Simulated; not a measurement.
# Na4Cd2Ge2, r2SCAN: a self-consistent calculation at fixed positions

Program: an electronic-structure code (development build), plane waves with its own PAW datasets. The cell is a known structure type with other elements put in, then strained and with its atoms displaced. It was generated, and needn't be a real material.

## Input

Lengths are in Å, energies in eV and positions fractional. Keys for the starting density, mixing and convergence are left out.

```yaml
crystal:
  lattice:
    - [4.777831, 0.094249, 0.064781]
    - [-2.307293, 4.183267, -0.138848]
    - [0.131262, -0.249081, 9.634146]
  atoms:
    - { symbol: Na, position: [0.346847, 0.667217, 0.416618] }
    - { symbol: Na, position: [0.66171, 0.321786, 0.911373] }
    - { symbol: Na, position: [0.341404, 0.674978, 0.085509] }
    - { symbol: Na, position: [0.666609, 0.336661, 0.581741] }
    - { symbol: Cd, position: [0.013846, 0.010553, 0.252801] }
    - { symbol: Cd, position: [0.97984, 0.999466, 0.751563] }
    - { symbol: Ge, position: [0.322726, 0.658164, 0.74706] }
    - { symbol: Ge, position: [0.653258, 0.327659, 0.248557] }
kpoints:
  mp_grid: { grid: [4, 4, 2], shift: [0.0, 0.5, 0.0] }
magnetization:
  spin_polarized: false
scf:
  occupations: { method: fermi_dirac, width: 0.0735 }
  lower_state_search: "off"
hamiltonian:
  pseudopotentials: { kind: paw }
  xc: r2scan
basis:
  ecutwfc: 500
```

## Result

- Free energy: -31098.1929 eV per cell, -3887.2741 eV per atom (its zero depends on the PAW datasets)
- Energy extrapolated to zero smearing: -31098.1899 eV per cell
- Valence electrons: 104
- k-points at the start of the run: 16
- Spin: not polarised

Electrons near each atom are the smooth valence density's integral over a sphere (radii in Å: Na 1.40, Cd 1.40, Ge 1.40). The spheres may overlap, only waves up to 11 Å⁻¹ are summed, and the values aren't ionic charges.

| Atom | Electrons |
|---|---|
| Na 1 | 8.28 |
| Na 2 | 8.29 |
| Na 3 | 8.28 |
| Na 4 | 8.28 |
| Cd 5 | 18.73 |
| Cd 6 | 18.72 |
| Ge 7 | 12.85 |
| Ge 8 | 12.86 |

Long-wave Fourier components of the smooth valence density, as its integral over the cell times exp(-iG·r), in electrons:

| h k l | d, Å | Re | Im |
|---|---|---|---|
| 0 0 1 | 9.622 | -0.52 | 0.06 |
| 0 0 2 | 4.811 | -42.8 | 0.49 |
| 1 0 0 | 4.229 | 4.37 | 0.17 |
| 0 1 0 | 4.224 | 6.28 | -1.50 |
| 1 -1 0 | 4.086 | 6.26 | 1.64 |
| 0 1 -1 | 3.943 | 8.14 | 0.57 |
| 1 0 -1 | 3.873 | -3.28 | -1.68 |
| 1 0 1 | 3.871 | 3.35 | 1.67 |
| 1 -1 1 | 3.830 | -9.47 | -1.26 |
| 0 1 1 | 3.796 | -6.23 | -1.12 |
| 1 -1 -1 | 3.696 | 7.70 | 0.87 |
| 0 1 -2 | 3.259 | -25.3 | 0.26 |
| 0 0 3 | 3.207 | -0.55 | -0.03 |
| 1 -1 2 | 3.194 | -24.6 | 0.17 |

This state isn't known to be the ground state.
